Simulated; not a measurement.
# TbRh3B, PBE: a self-consistent calculation at fixed positions

Program: an electronic-structure code (development build), plane waves with its own PAW datasets. The cell is a known structure type with other elements put in, at an estimated volume. It was generated, and needn't be a real material.

## Input

Lengths are in Å, energies in eV and positions fractional. Keys for the starting density, mixing and convergence are left out.

```yaml
crystal:
  lattice:
    - [4.130376, 0.0, 0.0]
    - [0.0, 4.130376, 0.0]
    - [0.0, 0.0, 4.130376]
  atoms:
    - { symbol: Tb, position: [0.0, 0.0, 0.0] }
    - { symbol: Rh, position: [0.0, 0.5, 0.5] }
    - { symbol: Rh, position: [0.5, 0.0, 0.5] }
    - { symbol: Rh, position: [0.5, 0.5, 0.0] }
    - { symbol: B, position: [0.5, 0.5, 0.5] }
kpoints:
  mp_grid: { grid: [4, 4, 4], shift: [0.0, 0.0, 0.0] }
magnetization:
  spin_polarized: false
scf:
  occupations: { method: gaussian, width: 0.2578 }
  lower_state_search: "off"
hamiltonian:
  pseudopotentials: { kind: paw }
  xc: pbe
basis:
  ecutwfc: 420
```

## Result

- Free energy: -29306.4225 eV per cell, -5861.2845 eV per atom (its zero depends on the PAW datasets)
- Energy extrapolated to zero smearing: -29305.9315 eV per cell
- Valence electrons: 73
- k-points at the start of the run: 10
- Spin: not polarised

Electrons near each atom are the smooth valence density's integral over a sphere (radii in Å: Tb 1.40, Rh 1.40, B 1.15). The spheres may overlap, only waves up to 11 Å⁻¹ are summed, and the values aren't ionic charges.

| Atom | Electrons |
|---|---|
| Tb 1 | 17.05 |
| Rh 2 | 16.56 |
| Rh 3 | 16.56 |
| Rh 4 | 16.56 |
| B 5 | 3.58 |

Long-wave Fourier components of the smooth valence density, as its integral over the cell times exp(-iG·r), in electrons:

| h k l | d, Å | Re | Im |
|---|---|---|---|
| 0 0 1 | 4.130 | -0.90 | 0.00 |
| 0 1 0 | 4.130 | -0.90 | 0.00 |
| 1 0 0 | 4.130 | -0.90 | 0.00 |
| 0 1 1 | 2.921 | 2.19 | 0.00 |
| 0 1 -1 | 2.921 | 2.19 | 0.00 |
| 1 0 1 | 2.921 | 2.19 | 0.00 |
| 1 0 -1 | 2.921 | 2.19 | 0.00 |
| 1 1 0 | 2.921 | 2.19 | 0.00 |
| 1 -1 0 | 2.921 | 2.19 | 0.00 |
| 1 1 1 | 2.385 | 33.9 | 0.00 |
| 1 1 -1 | 2.385 | 33.9 | 0.00 |
| 1 -1 1 | 2.385 | 33.9 | 0.00 |
| 1 -1 -1 | 2.385 | 33.9 | 0.00 |
| 0 0 2 | 2.065 | 29.5 | 0.00 |

This state isn't known to be the ground state.
